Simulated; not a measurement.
# Bi2O2Br2, a composed functional: a self-consistent calculation at fixed positions

Program: an electronic-structure code (development build), plane waves with its own PAW datasets. The cell is disordered. It was generated, and needn't be a real material.

## Input

Lengths are in Å, energies in eV and positions fractional. Keys for the starting density, mixing and convergence are left out.

```yaml
crystal:
  lattice:
    - [5.163934, 0.217425, 0.333961]
    - [0.455947, 5.890397, 1.286316]
    - [1.161784, -0.287201, 4.501457]
  atoms:
    - { symbol: Bi, position: [0.683773, 0.178926, 0.585496] }
    - { symbol: Bi, position: [0.428087, 0.68219, 0.361174] }
    - { symbol: O, position: [0.157981, 0.192009, 0.68679] }
    - { symbol: O, position: [0.19479, 0.355425, 0.049587] }
    - { symbol: Br, position: [0.855569, 0.583962, 0.759179] }
    - { symbol: Br, position: [0.971772, 0.890753, 0.091809] }
kpoints:
  mp_grid: { grid: [4, 3, 4], shift: [0.0, 0.5, 0.5] }
magnetization:
  spin_polarized: false
scf:
  occupations: { method: fermi_dirac }
  lower_state_search: "off"
hamiltonian:
  pseudopotentials: { kind: paw }
  xc: { exchange: r2scan, correlation: pbesol }
basis:
  ecutwfc: 500
```

## Result

- Free energy: -31581.0760 eV per cell, -5263.5127 eV per atom (its zero depends on the PAW datasets)
- Energy extrapolated to zero smearing: -31581.0042 eV per cell
- Valence electrons: 56
- k-points at the start of the run: 24
- Spin: not polarised

Electrons near each atom are the smooth valence density's integral over a sphere (radii in Å: Bi 1.40, O 0.95, Br 1.40). The spheres may overlap, only waves up to 11 Å⁻¹ are summed, and the values aren't ionic charges.

| Atom | Electrons |
|---|---|
| Bi 1 | 12.44 |
| Bi 2 | 12.51 |
| O 3 | 5.38 |
| O 4 | 5.30 |
| Br 5 | 6.09 |
| Br 6 | 6.11 |

Long-wave Fourier components of the smooth valence density, as its integral over the cell times exp(-iG·r), in electrons:

| h k l | d, Å | Re | Im |
|---|---|---|---|
| 0 1 0 | 5.943 | -1.80 | -3.35 |
| 1 0 0 | 4.909 | -1.82 | 0.50 |
| 0 0 1 | 4.392 | -8.82 | 2.53 |
| 1 1 0 | 3.952 | 4.94 | 0.25 |
| 1 0 1 | 3.889 | 4.92 | -0.01 |
| 0 1 1 | 3.778 | 11.3 | 4.72 |
| 1 -1 0 | 3.637 | 0.95 | 9.04 |
| 1 1 1 | 3.568 | -12.1 | -5.21 |
| 0 1 -1 | 3.329 | -14.6 | -1.07 |
| 1 -1 1 | 3.011 | 17.6 | -5.66 |
| 0 2 0 | 2.971 | -12.3 | -10.1 |
| 1 0 -1 | 2.880 | 15.5 | -11.2 |
| 1 2 0 | 2.643 | 9.85 | 9.87 |
| 1 -1 -1 | 2.630 | 1.11 | -0.86 |

This state isn't known to be the ground state.
